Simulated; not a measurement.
# Mg2Sb2Sr, PBE: a self-consistent calculation at fixed positions

Program: an electronic-structure code (development build), plane waves with its own PAW datasets. The cell is strained, with displaced atoms. It was generated, and needn't be a real material.

## Input

Lengths are in Å, energies in eV and positions fractional. Keys for the starting density, mixing and convergence are left out.

```yaml
crystal:
  lattice:
    - [4.70358, -0.033237, 0.014626]
    - [-2.380574, 4.090633, 0.011181]
    - [0.024367, 0.035577, 7.904288]
  atoms:
    - { symbol: Mg, position: [0.257634, 0.636285, 0.606049] }
    - { symbol: Mg, position: [0.694951, 0.396156, 0.380238] }
    - { symbol: Sb, position: [0.377996, 0.678006, 0.195542] }
    - { symbol: Sb, position: [0.639485, 0.32888, 0.770402] }
    - { symbol: Sr, position: [0.015417, 0.011861, 0.989203] }
kpoints:
  mp_grid: { grid: [5, 5, 3], shift: [0.0, 0.5, 0.0] }
magnetization:
  spin_polarized: false
scf:
  occupations: { method: gaussian, width: 0.1541 }
  lower_state_search: "off"
hamiltonian:
  pseudopotentials: { kind: paw }
  xc: pbe
basis:
  ecutwfc: 420
```

## Result

- Free energy: -20363.5300 eV per cell, -4072.7060 eV per atom (its zero depends on the PAW datasets)
- Energy extrapolated to zero smearing: -20363.5300 eV per cell
- Valence electrons: 60
- k-points at the start of the run: 38
- Spin: not polarised

Electrons near each atom are the smooth valence density's integral over a sphere (radii in Å: Mg 1.40, Sb 1.40, Sr 1.40). The spheres may overlap, only waves up to 11 Å⁻¹ are summed, and the values aren't ionic charges.

| Atom | Electrons |
|---|---|
| Mg 1 | 8.80 |
| Mg 2 | 8.78 |
| Sb 3 | 13.22 |
| Sb 4 | 13.23 |
| Sr 5 | 8.11 |

Long-wave Fourier components of the smooth valence density, as its integral over the cell times exp(-iG·r), in electrons:

| h k l | d, Å | Re | Im |
|---|---|---|---|
| 0 0 1 | 7.904 | 0.95 | 0.65 |
| 1 -1 0 | 4.098 | -9.48 | -1.96 |
| 0 1 0 | 4.074 | -15.4 | 0.93 |
| 1 0 0 | 4.048 | -11.9 | -0.22 |
| 0 0 2 | 3.952 | -10.7 | -3.13 |
| 1 -1 1 | 3.640 | 20.6 | 0.84 |
| 1 -1 -1 | 3.637 | -0.48 | 5.37 |
| 0 1 1 | 3.635 | 22.9 | 1.20 |
| 1 0 1 | 3.618 | -0.51 | 1.18 |
| 0 1 -1 | 3.608 | 0.82 | -0.43 |
| 1 0 -1 | 3.589 | 9.25 | -3.55 |
| 0 1 2 | 2.849 | 25.6 | 2.77 |
| 1 -1 2 | 2.846 | 26.3 | 6.21 |
| 1 -1 -2 | 2.844 | -10.2 | -2.28 |

This state isn't known to be the ground state.
